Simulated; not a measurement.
# Sn4Sb8, a composed functional: a self-consistent calculation at fixed positions

Program: an electronic-structure code (development build), plane waves with its own PAW datasets. The cell is a slab in vacuum. It was generated, and needn't be a real material.

## Input

Lengths are in Å, energies in eV and positions fractional. Keys for the starting density, mixing and convergence are left out.

```yaml
crystal:
  lattice:
    - [5.397723, 0.0, 0.0]
    - [-1.285539, 5.163888, 0.0]
    - [0.0, 0.0, 25.28005094]
  atoms:
    - { symbol: Sn, position: [0.967906, 0.030796, 0.3362335] }
    - { symbol: Sn, position: [0.534666, 0.401738, 0.51520367] }
    - { symbol: Sn, position: [0.752256, 0.183279, 0.42766287] }
    - { symbol: Sn, position: [0.310682, 0.582301, 0.5905245] }
    - { symbol: Sb, position: [0.410354, 0.91985, 0.49798928] }
    - { symbol: Sb, position: [0.98069, 0.275425, 0.6637665] }
    - { symbol: Sb, position: [0.451185, 0.875551, 0.35713918] }
    - { symbol: Sb, position: [0.012851, 0.240104, 0.52775916] }
    - { symbol: Sb, position: [0.912165, 0.792182, 0.43875553] }
    - { symbol: Sb, position: [0.451935, 0.072598, 0.61559588] }
    - { symbol: Sb, position: [0.269923, 0.374761, 0.41534359] }
    - { symbol: Sb, position: [0.807109, 0.712941, 0.57169362] }
kpoints:
  mp_grid: { grid: [4, 4, 1], shift: [0.5, 0.0, 0.0] }
magnetization:
  spin_polarized: false
scf:
  occupations: { method: methfessel_paxton, width: 0.0151 }
  lower_state_search: "off"
hamiltonian:
  pseudopotentials: { kind: paw }
  xc: { exchange: rpw86, correlation: pbe }
efield:
  axis: 3
  dipole_correction: true
basis:
  ecutwfc: 420
```

## Result

- Free energy: -76554.5339 eV per cell, -6379.5445 eV per atom (its zero depends on the PAW datasets)
- Energy extrapolated to zero smearing: -76554.5339 eV per cell
- Valence electrons: 176
- k-points at the start of the run: 8
- Spin: not polarised

Electrons near each atom are the smooth valence density's integral over a sphere (radii in Å: Sn 1.40, Sb 1.40). The spheres may overlap, only waves up to 11 Å⁻¹ are summed, and the values aren't ionic charges.

| Atom | Electrons |
|---|---|
| Sn 1 | 12.35 |
| Sn 2 | 12.98 |
| Sn 3 | 12.84 |
| Sn 4 | 12.77 |
| Sb 5 | 13.43 |
| Sb 6 | 13.00 |
| Sb 7 | 13.20 |
| Sb 8 | 13.38 |
| Sb 9 | 13.36 |
| Sb 10 | 13.21 |
| Sb 11 | 13.24 |
| Sb 12 | 13.45 |

Long-wave Fourier components of the smooth valence density, as its integral over the cell times exp(-iG·r), in electrons:

| h k l | d, Å | Re | Im |
|---|---|---|---|
| 0 0 1 | 25.280 | -143 | -2.44 |
| 0 0 2 | 12.640 | 66.9 | 1.51 |
| 0 0 3 | 8.427 | -0.26 | 2.58 |
| 0 0 4 | 6.320 | -24.5 | -6.21 |
| 1 0 0 | 5.238 | -0.19 | -2.12 |
| 0 1 0 | 5.164 | 17.5 | -13.5 |
| 1 0 1 | 5.129 | 6.52 | 0.87 |
| 1 0 -1 | 5.129 | 2.58 | 1.16 |
| 0 1 1 | 5.059 | -0.54 | -7.83 |
| 0 1 -1 | 5.059 | -18.1 | 25.7 |
| 0 0 5 | 5.056 | 14.2 | 6.09 |
| 1 0 2 | 4.839 | -15.0 | 5.31 |
| 1 0 -2 | 4.839 | -7.67 | -1.41 |
| 0 1 2 | 4.780 | -13.2 | 19.4 |

This state isn't known to be the ground state.
